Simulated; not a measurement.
# Rh2Co2Tl4, PBE: a self-consistent calculation at fixed positions

Program: an electronic-structure code (development build), plane waves with its own PAW datasets. The cell is a known structure type with other elements put in, at an estimated volume. It was generated, and needn't be a real material.

## Input

Lengths are in Å, energies in eV and positions fractional. Keys for the starting density, mixing and convergence are left out.

```yaml
crystal:
  lattice:
    - [3.112429, 3.137218, 0.0]
    - [3.112429, -3.137218, 0.0]
    - [0.0, 0.0, -8.640177]
  atoms:
    - { symbol: Rh, position: [0.25, 0.75, 0.8019] }
    - { symbol: Rh, position: [0.75, 0.25, 0.1981] }
    - { symbol: Co, position: [0.25, 0.75, 0.4068] }
    - { symbol: Co, position: [0.75, 0.25, 0.5932] }
    - { symbol: Tl, position: [0.25, 0.75, 0.1504] }
    - { symbol: Tl, position: [0.75, 0.25, 0.8496] }
    - { symbol: Tl, position: [0.75, 0.75, 0.5] }
    - { symbol: Tl, position: [0.25, 0.25, 0.5] }
kpoints:
  mp_grid: { grid: [4, 4, 2], shift: [0.5, 0.5, 0.5] }
magnetization:
  spin_polarized: false
scf:
  occupations: { method: fermi_dirac }
  lower_state_search: "off"
hamiltonian:
  pseudopotentials: { kind: paw }
  xc: pbe
basis:
  ecutwfc: 420
```

## Result

- Free energy: -68824.8859 eV per cell, -8603.1107 eV per atom (its zero depends on the PAW datasets)
- Energy extrapolated to zero smearing: -68824.7577 eV per cell
- Valence electrons: 120
- k-points at the start of the run: 6
- Spin: not polarised

Electrons near each atom are the smooth valence density's integral over a sphere (radii in Å: Rh 1.40, Co 1.39, Tl 1.40). The spheres may overlap, only waves up to 11 Å⁻¹ are summed, and the values aren't ionic charges.

| Atom | Electrons |
|---|---|
| Rh 1 | 15.81 |
| Rh 2 | 15.81 |
| Co 3 | 17.49 |
| Co 4 | 17.49 |
| Tl 5 | 11.39 |
| Tl 6 | 11.39 |
| Tl 7 | 11.76 |
| Tl 8 | 11.76 |

Long-wave Fourier components of the smooth valence density, as its integral over the cell times exp(-iG·r), in electrons:

| h k l | d, Å | Re | Im |
|---|---|---|---|
| 0 0 1 | 8.640 | -26.8 | 0.00 |
| 0 0 2 | 4.320 | 2.79 | 0.00 |
| 0 1 1 | 3.934 | 5.49 | 0.00 |
| 0 1 -1 | 3.934 | -5.49 | 0.00 |
| 1 0 1 | 3.934 | -5.49 | 0.00 |
| 1 0 -1 | 3.934 | 5.49 | 0.00 |
| 1 -1 0 | 3.137 | -48.1 | 0.00 |
| 1 1 0 | 3.112 | 47.9 | 0.00 |
| 0 1 2 | 3.089 | -23.6 | 0.00 |
| 0 1 -2 | 3.089 | 23.6 | 0.00 |
| 1 0 2 | 3.089 | 23.6 | 0.00 |
| 1 0 -2 | 3.089 | -23.6 | 0.00 |
| 1 -1 1 | 2.949 | -7.20 | 0.00 |
| 1 -1 -1 | 2.949 | -7.20 | 0.00 |

This state isn't known to be the ground state.
